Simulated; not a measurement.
# As2Co2, a composed functional: a self-consistent calculation at fixed positions

Program: an electronic-structure code (development build), plane waves with its own PAW datasets. The cell is a crystal's, with a point defect. It was generated, and needn't be a real material.

## Input

Lengths are in Å, energies in eV and positions fractional. Keys for the starting density, mixing and convergence are left out.

```yaml
crystal:
  lattice:
    - [2.153133, 3.759528, 0.024296]
    - [-2.09761, 3.727473, 0.001714]
    - [0.037213, 0.024747, 7.138945]
  atoms:
    - { symbol: As, position: [0.317543, 0.337861, 0.257545] }
    - { symbol: As, position: [0.662786, 0.694998, 0.73366] }
    - { symbol: Co, position: [0.339645, 0.309259, 0.628302] }
    - { symbol: Co, position: [0.632291, 0.691032, 0.368063] }
kpoints:
  mp_grid: { grid: [5, 5, 3], shift: [0.0, 0.0, 0.5] }
magnetization:
  spin_polarized: false
scf:
  occupations: { method: cold, width: 0.1578 }
  lower_state_search: "off"
hamiltonian:
  pseudopotentials: { kind: paw }
  xc: { exchange: rpbe, correlation: pbe }
basis:
  ecutwfc: 420
```

## Result

- Free energy: -19983.5624 eV per cell, -4995.8906 eV per atom (its zero depends on the PAW datasets)
- Energy extrapolated to zero smearing: -19983.5744 eV per cell
- Valence electrons: 64
- k-points at the start of the run: 38
- Spin: not polarised

Electrons near each atom are the smooth valence density's integral over a sphere (radii in Å: As 1.40, Co 1.39). The spheres may overlap, only waves up to 11 Å⁻¹ are summed, and the values aren't ionic charges.

| Atom | Electrons |
|---|---|
| As 1 | 13.80 |
| As 2 | 13.83 |
| Co 3 | 16.25 |
| Co 4 | 16.22 |

Long-wave Fourier components of the smooth valence density, as the integral over the cell of the density times exp(-iG·r), in electrons:

| h k l | d, Å | Re | Im |
|---|---|---|---|
| 0 0 1 | 7.138 | -23.9 | -0.31 |
| 1 1 0 | 3.743 | -27.8 | -0.71 |
| 1 0 0 | 3.720 | -27.2 | -2.12 |
| 0 1 0 | 3.673 | -19.6 | 1.00 |
| 0 0 2 | 3.569 | -23.6 | -1.25 |
| 1 1 1 | 3.324 | 11.1 | -0.94 |
| 1 0 1 | 3.316 | 8.13 | 0.99 |
| 1 1 -1 | 3.306 | 9.63 | 3.06 |
| 1 0 -1 | 3.282 | 15.1 | 0.34 |
| 0 1 -1 | 3.273 | 8.15 | -2.43 |
| 0 1 1 | 3.258 | 6.05 | 1.64 |
| 1 1 2 | 2.592 | 28.7 | 2.38 |
| 1 0 2 | 2.592 | -6.67 | -0.67 |
| 1 1 -2 | 2.574 | -6.14 | -2.45 |

This state isn't known to be the ground state. Spin polarisation was switched off, and a magnetic state may lie much lower.
